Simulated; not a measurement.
# Sn4Sc2, a composed functional: a self-consistent calculation at fixed positions

Program: an electronic-structure code (development build), plane waves with its own PAW datasets. The cell is a known structure type with other elements put in, at an estimated volume. It was generated, and needn't be a real material.

## Input

Lengths are in Å, energies in eV and positions fractional. Keys for the starting density, mixing and convergence are left out.

```yaml
crystal:
  lattice:
    - [0.0, 4.363967, 0.0]
    - [4.363967, 0.0, 0.0]
    - [2.181984, 2.181984, -7.345976]
  atoms:
    - { symbol: Sn, position: [0.41, 0.41, 0.18] }
    - { symbol: Sn, position: [0.16, 0.66, 0.68] }
    - { symbol: Sn, position: [0.34, 0.84, 0.32] }
    - { symbol: Sn, position: [0.59, 0.59, 0.82] }
    - { symbol: Sc, position: [0.0, 0.0, 0.0] }
    - { symbol: Sc, position: [0.75, 0.25, 0.5] }
kpoints:
  mp_grid: { grid: [4, 4, 3], shift: [0.0, 0.0, 0.0] }
magnetization:
  spin_polarized: false
scf:
  occupations: { method: fermi_dirac }
  lower_state_search: "off"
hamiltonian:
  pseudopotentials: { kind: paw }
  xc: { exchange: r2scan, correlation: pbe }
basis:
  ecutwfc: 500
```

## Result

- Free energy: -28430.5441 eV per cell, -4738.4240 eV per atom (its zero depends on the PAW datasets)
- Energy extrapolated to zero smearing: -28430.4851 eV per cell
- Valence electrons: 78
- k-points at the start of the run: 17
- Spin: not polarised

Electrons near each atom are the smooth valence density's integral over a sphere (radii in Å: Sn 1.40, Sc 1.40). The spheres may overlap, only waves up to 11 Å⁻¹ are summed, and the values aren't ionic charges.

| Atom | Electrons |
|---|---|
| Sn 1 | 12.75 |
| Sn 2 | 12.75 |
| Sn 3 | 12.75 |
| Sn 4 | 12.75 |
| Sc 5 | 9.35 |
| Sc 6 | 9.35 |

Long-wave Fourier components of the smooth valence density, as its integral over the cell times exp(-iG·r), in electrons:

| h k l | d, Å | Re | Im |
|---|---|---|---|
| 0 1 0 | 4.183 | -9.50 | 9.50 |
| 0 1 1 | 4.183 | -9.50 | -9.50 |
| 1 0 0 | 4.183 | -9.50 | -9.50 |
| 1 0 1 | 4.183 | -9.50 | 9.50 |
| 0 0 2 | 3.673 | -9.84 | 0.00 |
| 0 1 2 | 3.258 | 8.83 | -8.83 |
| 1 0 2 | 3.258 | 8.83 | 8.83 |
| 0 1 -1 | 3.258 | 8.83 | 8.83 |
| 1 0 -1 | 3.258 | 8.83 | -8.83 |
| 1 1 0 | 2.845 | 25.1 | 0.00 |
| 1 1 2 | 2.845 | 25.1 | 0.00 |
| 1 -1 1 | 2.845 | 25.1 | 0.00 |
| 1 -1 -1 | 2.845 | 25.1 | 0.00 |
| 0 1 3 | 2.437 | 17.8 | 17.8 |

This state isn't known to be the ground state.
